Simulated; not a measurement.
# Ca4OSb2, a composed functional: a self-consistent calculation at fixed positions

Program: an electronic-structure code (development build), plane waves with its own PAW datasets. The cell is strained, with displaced atoms. It was generated, and needn't be a real material.

## Input

Lengths are in Å, energies in eV and positions fractional. Keys for the starting density, mixing and convergence are left out.

```yaml
crystal:
  lattice:
    - [0.030723, 4.765731, -0.093657]
    - [4.760174, 0.030723, 0.074819]
    - [2.264735, 2.561852, -8.318952]
  atoms:
    - { symbol: Ca, position: [0.503279, 0.995692, 0.001456] }
    - { symbol: Ca, position: [0.999025, 0.516999, 0.998869] }
    - { symbol: Ca, position: [0.335619, 0.323421, 0.338805] }
    - { symbol: Ca, position: [0.661026, 0.674745, 0.670234] }
    - { symbol: O, position: [0.491042, 0.493279, 0.003752] }
    - { symbol: Sb, position: [0.15348, 0.148089, 0.71815] }
    - { symbol: Sb, position: [0.872145, 0.857293, 0.275365] }
kpoints:
  mp_grid: { grid: [2, 2, 1], shift: [0, 0, 0] }
magnetization:
  spin_polarized: false
scf:
  occupations: { method: fermi_dirac }
hamiltonian:
  pseudopotentials: { kind: paw }
  xc:
    exchange: pbe
    correlation: pbe
    exx: { coeff: 0.47, omega: 0.188 }
basis:
  ecutwfc: 420
```

## Result

The hybrid ran on the mesh above. Its free energy and density were then corrected to a 4×4×2 mesh, by adding the change that a PBE run showed between the two meshes.

- Free energy: -20835.6452 eV per cell, -2976.5207 eV per atom (its zero depends on the PAW datasets)
- Valence electrons: 76
- k-points at the start of the run: 4
- Spin: not polarised

Electrons near each atom are the smooth valence density's integral over a sphere (radii in Å: Ca 1.40, O 0.95, Sb 1.40). The spheres may overlap, only waves up to 11 Å⁻¹ are summed, and the values aren't ionic charges.

| Atom | Electrons |
|---|---|
| Ca 1 | 8.46 |
| Ca 2 | 8.46 |
| Ca 3 | 8.27 |
| Ca 4 | 8.27 |
| O 5 | 5.68 |
| Sb 6 | 13.24 |
| Sb 7 | 13.24 |

Long-wave Fourier components of the smooth valence density, as its integral over the cell times exp(-iG·r), in electrons:

| h k l | d, Å | Re | Im |
|---|---|---|---|
| 0 0 1 | 8.302 | 9.81 | -0.02 |
| 1 0 1 | 4.627 | 2.97 | -0.68 |
| 0 1 0 | 4.613 | 2.47 | 0.47 |
| 0 1 1 | 4.536 | 2.46 | 0.99 |
| 1 0 0 | 4.531 | 1.86 | -1.41 |
| 0 0 2 | 4.151 | -8.51 | -0.76 |
| 1 0 2 | 3.683 | -10.5 | 0.46 |
| 0 1 -1 | 3.666 | -10.9 | 1.76 |
| 0 1 2 | 3.553 | -9.82 | -0.40 |
| 1 0 -1 | 3.541 | -10.2 | 1.94 |
| 1 1 1 | 3.390 | 24.4 | -0.69 |
| 1 -1 0 | 3.343 | 24.2 | -1.51 |
| 1 -1 1 | 3.156 | -17.3 | -0.09 |
| 1 1 2 | 3.144 | -14.8 | 1.19 |

This state isn't known to be the ground state.
